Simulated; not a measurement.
# ZnCd, a composed functional +U: a self-consistent calculation at fixed positions

Program: an electronic-structure code (development build), plane waves with its own PAW datasets. The cell is a known structure type with other elements put in, at an estimated volume. It was generated, and needn't be a real material.

## Input

Lengths are in Å, energies in eV and positions fractional. Keys for the starting density, mixing and convergence are left out.

```yaml
crystal:
  lattice:
    - [3.223896, 0.0, 0.0]
    - [0.0, 3.223896, 0.0]
    - [0.0, 0.0, 3.223896]
  atoms:
    - { symbol: Zn, position: [0.5, 0.5, 0.5] }
    - { symbol: Cd, position: [0.0, 0.0, 0.0] }
kpoints:
  mp_grid: { grid: [6, 6, 6], shift: [0.0, 0.0, 0.0] }
magnetization:
  spin_polarized: false
scf:
  occupations: { method: fermi_dirac, width: 0.0936 }
  lower_state_search: "off"
hamiltonian:
  pseudopotentials: { kind: paw }
  xc:
    exchange: { pbe: { weight: 1.0, kappa: 0.464, mu: 0.2371 } }
    correlation: { pbe: { weight: 1.0, beta: 0.0743 } }
  hubbard:
    projectors: all-electron-ortho-atomic
    sites: [{ species: Cd, l: d, u_eff: 2.51 }]
basis:
  ecutwfc: 420
```

## Result

- Free energy: -11569.8427 eV per cell, -5784.9213 eV per atom (its zero depends on the PAW datasets)
- Energy extrapolated to zero smearing: -11569.8286 eV per cell
- Valence electrons: 32
- k-points at the start of the run: 20
- Spin: not polarised

Electrons near each atom are the smooth valence density's integral over a sphere (radii in Å: Zn 1.40, Cd 1.40). The spheres may overlap, only waves up to 11 Å⁻¹ are summed, and the values aren't ionic charges.

| Atom | Electrons |
|---|---|
| Zn 1 | 11.27 |
| Cd 2 | 18.89 |

Eigenvalues of the Hubbard occupation matrices (for one spin):

- Cd 2 4d: 1.00 1.00 1.00 1.00 1.00

Long-wave Fourier components of the smooth valence density, as its integral over the cell times exp(-iG·r), in electrons:

| h k l | d, Å | Re | Im |
|---|---|---|---|
| 0 0 1 | 3.224 | 5.33 | 0.00 |
| 0 1 0 | 3.224 | 5.33 | 0.00 |
| 1 0 0 | 3.224 | 5.33 | 0.00 |
| 0 1 1 | 2.280 | 17.7 | 0.00 |
| 0 1 -1 | 2.280 | 17.7 | 0.00 |
| 1 0 1 | 2.280 | 17.7 | 0.00 |
| 1 0 -1 | 2.280 | 17.7 | 0.00 |
| 1 1 0 | 2.280 | 17.7 | 0.00 |
| 1 -1 0 | 2.280 | 17.7 | 0.00 |
| 1 1 1 | 1.861 | 2.41 | 0.00 |
| 1 1 -1 | 1.861 | 2.41 | 0.00 |
| 1 -1 1 | 1.861 | 2.41 | 0.00 |
| 1 -1 -1 | 1.861 | 2.41 | 0.00 |
| 0 0 2 | 1.612 | 11.9 | 0.00 |

This state isn't known to be the ground state.
